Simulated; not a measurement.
# Fe2In4S8, a composed functional: a self-consistent calculation at fixed positions

Program: an electronic-structure code (development build), plane waves with its own PAW datasets. The cell is a slab in vacuum. It was generated, and needn't be a real material.

## Input

Lengths are in Å, energies in eV and positions fractional. Keys for the starting density, mixing and convergence are left out.

```yaml
crystal:
  lattice:
    - [7.536311, 0.0, 0.0]
    - [0.046506, 10.562978, 0.0]
    - [0.0, 0.0, 19.27325309]
  atoms:
    - { symbol: Fe, position: [0.101144, 0.114195, 0.44357171] }
    - { symbol: Fe, position: [0.621015, 0.376532, 0.44229415] }
    - { symbol: In, position: [0.313904, 0.747333, 0.4415936] }
    - { symbol: In, position: [0.880339, 0.731089, 0.44349958] }
    - { symbol: In, position: [0.631506, 0.985577, 0.54040197] }
    - { symbol: In, position: [0.105338, 0.45807, 0.5589743] }
    - { symbol: S, position: [0.859826, 0.504102, 0.45037156] }
    - { symbol: S, position: [0.412081, 0.980768, 0.44230575] }
    - { symbol: S, position: [0.132435, 0.739584, 0.53426122] }
    - { symbol: S, position: [0.59714, 0.755455, 0.54380273] }
    - { symbol: S, position: [0.347762, 0.485078, 0.4410257] }
    - { symbol: S, position: [0.822263, 0.000999, 0.44992221] }
    - { symbol: S, position: [0.57977, 0.205357, 0.55457703] }
    - { symbol: S, position: [0.091837, 0.255525, 0.52871821] }
kpoints:
  mp_grid: { grid: [3, 2, 1], shift: [0.0, 0.0, 0.0] }
magnetization:
  spin_polarized: false
scf:
  occupations: { method: fermi_dirac }
  lower_state_search: "off"
hamiltonian:
  pseudopotentials: { kind: paw }
  xc: { exchange: { slater: 0.88, rpw86: 0.12 }, correlation: pbe }
efield:
  axis: 3
  dipole_correction: true
basis:
  ecutwfc: 420
```

## Result

- Free energy: -37405.6579 eV per cell, -2671.8327 eV per atom (its zero depends on the PAW datasets)
- Energy extrapolated to zero smearing: -37405.2250 eV per cell
- Valence electrons: 132
- k-points at the start of the run: 4
- Spin: not polarised

Electrons near each atom are the smooth valence density's integral over a sphere (radii in Å: Fe 1.40, In 1.40, S 1.32). The spheres may overlap, only waves up to 11 Å⁻¹ are summed, and the values aren't ionic charges.

| Atom | Electrons |
|---|---|
| Fe 1 | 15.17 |
| Fe 2 | 15.15 |
| In 3 | 11.51 |
| In 4 | 11.39 |
| In 5 | 11.75 |
| In 6 | 11.46 |
| S 7 | 5.22 |
| S 8 | 5.11 |
| S 9 | 5.25 |
| S 10 | 5.10 |
| S 11 | 5.04 |
| S 12 | 5.23 |
| S 13 | 5.05 |
| S 14 | 5.30 |

Long-wave Fourier components of the smooth valence density, as its integral over the cell times exp(-iG·r), in electrons:

| h k l | d, Å | Re | Im |
|---|---|---|---|
| 0 0 1 | 19.273 | -123 | -14.2 |
| 0 1 0 | 10.563 | 0.52 | 1.81 |
| 0 0 2 | 9.637 | 97.5 | 25.2 |
| 0 1 1 | 9.263 | 1.26 | -1.91 |
| 0 1 -1 | 9.263 | -3.14 | -1.44 |
| 1 0 0 | 7.536 | 3.43 | 0.61 |
| 0 1 2 | 7.119 | -1.59 | 1.62 |
| 0 1 -2 | 7.119 | 5.66 | 1.08 |
| 1 0 1 | 7.019 | -3.53 | -1.36 |
| 1 0 -1 | 7.019 | -3.09 | -0.28 |
| 0 0 3 | 6.424 | -62.6 | -31.0 |
| 1 1 0 | 6.148 | -2.67 | 2.95 |
| 1 -1 0 | 6.122 | -6.17 | 3.84 |
| 1 0 2 | 5.936 | 3.28 | 2.51 |

This state isn't known to be the ground state.
